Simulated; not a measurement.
# BiRbO6Li6, PBE: a self-consistent calculation at fixed positions

Program: an electronic-structure code (development build), plane waves with its own PAW datasets. The cell is a crystal's, with a point defect. It was generated, and needn't be a real material.

## Input

Lengths are in Å, energies in eV and positions fractional. Keys for the starting density, mixing and convergence are left out.

```yaml
crystal:
  lattice:
    - [4.232469, 2.303962, 2.4676]
    - [-4.305165, 2.389878, 2.507568]
    - [0.038057, -4.68946, 2.483207]
  atoms:
    - { symbol: Bi, position: [0.006077, 0.014888, 0.017368] }
    - { symbol: Rb, position: [0.49659, 0.492722, 0.498268] }
    - { symbol: O, position: [0.277881, 0.91873, 0.256217] }
    - { symbol: O, position: [0.285101, 0.287366, 0.912536] }
    - { symbol: O, position: [0.885877, 0.275532, 0.272172] }
    - { symbol: O, position: [0.717666, 0.08814, 0.717189] }
    - { symbol: O, position: [0.087655, 0.730902, 0.711151] }
    - { symbol: O, position: [0.737452, 0.7344, 0.091975] }
    - { symbol: Li, position: [0.649879, 0.351214, 0.025872] }
    - { symbol: Li, position: [0.015596, 0.669386, 0.319217] }
    - { symbol: Li, position: [0.367588, 0.990649, 0.66381] }
    - { symbol: Li, position: [0.343189, 0.641476, 0.012759] }
    - { symbol: Li, position: [0.020444, 0.358333, 0.652709] }
    - { symbol: Li, position: [0.647226, 0.985575, 0.355524] }
kpoints:
  mp_grid: { grid: [4, 4, 4], shift: [0.5, 0.5, 0.0] }
magnetization:
  spin_polarized: false
scf:
  occupations: { method: fermi_dirac, width: 0.0838 }
  lower_state_search: "off"
hamiltonian:
  pseudopotentials: { kind: paw }
  xc: pbe
basis:
  ecutwfc: 420
```

## Result

- Free energy: -20304.3291 eV per cell, -1450.3092 eV per atom (its zero depends on the PAW datasets)
- Energy extrapolated to zero smearing: -20304.3291 eV per cell
- Valence electrons: 78
- k-points at the start of the run: 32
- Spin: not polarised

Electrons near each atom are the smooth valence density's integral over a sphere (radii in Å: Bi 1.40, Rb 1.40, O 0.95, Li 1.40). The spheres may overlap, only waves up to 11 Å⁻¹ are summed, and the values aren't ionic charges.

| Atom | Electrons |
|---|---|
| Bi 1 | 13.25 |
| Rb 2 | 7.52 |
| O 3 | 5.76 |
| O 4 | 5.71 |
| O 5 | 5.71 |
| O 6 | 5.68 |
| O 7 | 5.66 |
| O 8 | 5.74 |
| Li 9 | 3.87 |
| Li 10 | 3.90 |
| Li 11 | 3.88 |
| Li 12 | 3.70 |
| Li 13 | 3.63 |
| Li 14 | 4.01 |

Long-wave Fourier components of the smooth valence density, as its integral over the cell times exp(-iG·r), in electrons:

| h k l | d, Å | Re | Im |
|---|---|---|---|
| 0 1 0 | 5.263 | 10.3 | -0.89 |
| 1 0 0 | 5.173 | 9.10 | -0.14 |
| 0 0 1 | 5.115 | 10.4 | -2.20 |
| 1 -1 0 | 4.268 | 5.73 | -0.25 |
| 0 1 -1 | 4.147 | 5.98 | 0.25 |
| 1 0 -1 | 4.075 | 5.44 | 0.21 |
| 0 1 1 | 3.324 | 10.7 | -1.62 |
| 1 0 1 | 3.316 | 11.8 | -1.94 |
| 1 1 0 | 3.296 | 10.9 | 1.35 |
| 1 -1 1 | 3.291 | 14.3 | -0.72 |
| 1 -1 -1 | 3.263 | 16.2 | 0.51 |
| 1 1 -1 | 3.183 | 14.8 | 0.60 |
| 0 2 0 | 2.632 | -0.41 | 1.02 |
| 1 -2 0 | 2.630 | -11.4 | 0.31 |

This state isn't known to be the ground state.
